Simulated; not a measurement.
# Tl4F7Sr2, r2SCAN: a self-consistent calculation at fixed positions

Program: an electronic-structure code (development build), plane waves with its own PAW datasets. The cell is a crystal's, with a point defect. It was generated, and needn't be a real material.

## Input

Lengths are in Å, energies in eV and positions fractional. Keys for the starting density, mixing and convergence are left out.

```yaml
crystal:
  lattice:
    - [2.95457, 4.999943, 0.02965]
    - [3.026291, -5.04154, 0.014828]
    - [-0.076775, -0.014838, -10.312283]
  atoms:
    - { symbol: Tl, position: [0.247677, 0.77977, 0.013945] }
    - { symbol: Tl, position: [0.771517, 0.240344, 0.97528] }
    - { symbol: Tl, position: [0.738407, 0.22064, 0.50051] }
    - { symbol: Tl, position: [0.235586, 0.809393, 0.53109] }
    - { symbol: F, position: [0.498257, 0.983625, 0.647947] }
    - { symbol: F, position: [0.97035, 0.469969, 0.835234] }
    - { symbol: F, position: [0.516969, 0.982795, 0.321666] }
    - { symbol: F, position: [0.653753, 0.795208, 0.996962] }
    - { symbol: F, position: [0.338518, 0.213766, 0.002544] }
    - { symbol: F, position: [0.818403, 0.675747, 0.500822] }
    - { symbol: F, position: [0.208619, 0.366222, 0.527523] }
    - { symbol: Sr, position: [0.503783, 0.508427, 0.748337] }
    - { symbol: Sr, position: [0.515502, 0.497895, 0.232145] }
kpoints:
  mp_grid: { grid: [4, 4, 2], shift: [0.0, 0.5, 0.0] }
magnetization:
  spin_polarized: false
scf:
  occupations: { method: fermi_dirac }
  lower_state_search: "off"
hamiltonian:
  pseudopotentials: { kind: paw }
  xc: r2scan
basis:
  ecutwfc: 500
```

## Result

- Free energy: -58615.0388 eV per cell, -4508.8491 eV per atom (its zero depends on the PAW datasets)
- Energy extrapolated to zero smearing: -58615.0089 eV per cell
- Valence electrons: 121
- k-points at the start of the run: 16
- Spin: not polarised

Electrons near each atom are the smooth valence density's integral over a sphere (radii in Å: Tl 1.40, F 0.96, Sr 1.40). The spheres may overlap, only waves up to 11 Å⁻¹ are summed, and the values aren't ionic charges.

| Atom | Electrons |
|---|---|
| Tl 1 | 11.29 |
| Tl 2 | 11.52 |
| Tl 3 | 11.42 |
| Tl 4 | 11.81 |
| F 5 | 6.93 |
| F 6 | 6.78 |
| F 7 | 6.69 |
| F 8 | 6.71 |
| F 9 | 6.70 |
| F 10 | 6.72 |
| F 11 | 6.68 |
| Sr 12 | 7.84 |
| Sr 13 | 7.83 |

Long-wave Fourier components of the smooth valence density, as its integral over the cell times exp(-iG·r), in electrons:

| h k l | d, Å | Re | Im |
|---|---|---|---|
| 0 0 1 | 10.311 | -2.59 | 9.66 |
| 0 1 0 | 5.170 | -3.51 | 0.65 |
| 0 0 2 | 5.156 | 42.5 | -2.02 |
| 1 0 0 | 5.106 | -21.6 | 2.09 |
| 1 -1 0 | 5.020 | -28.1 | -1.19 |
| 0 1 -1 | 4.643 | -4.81 | 4.40 |
| 1 0 -1 | 4.602 | -1.55 | -6.40 |
| 0 1 1 | 4.601 | -0.98 | -8.14 |
| 1 0 1 | 4.550 | -0.47 | 6.74 |
| 1 -1 -1 | 4.519 | 5.07 | 8.58 |
| 1 -1 1 | 4.508 | 3.39 | -4.12 |
| 0 1 -2 | 3.671 | 5.31 | 4.41 |
| 1 0 -2 | 3.654 | 23.0 | -8.35 |
| 0 1 2 | 3.630 | 16.8 | -4.58 |

This state isn't known to be the ground state.
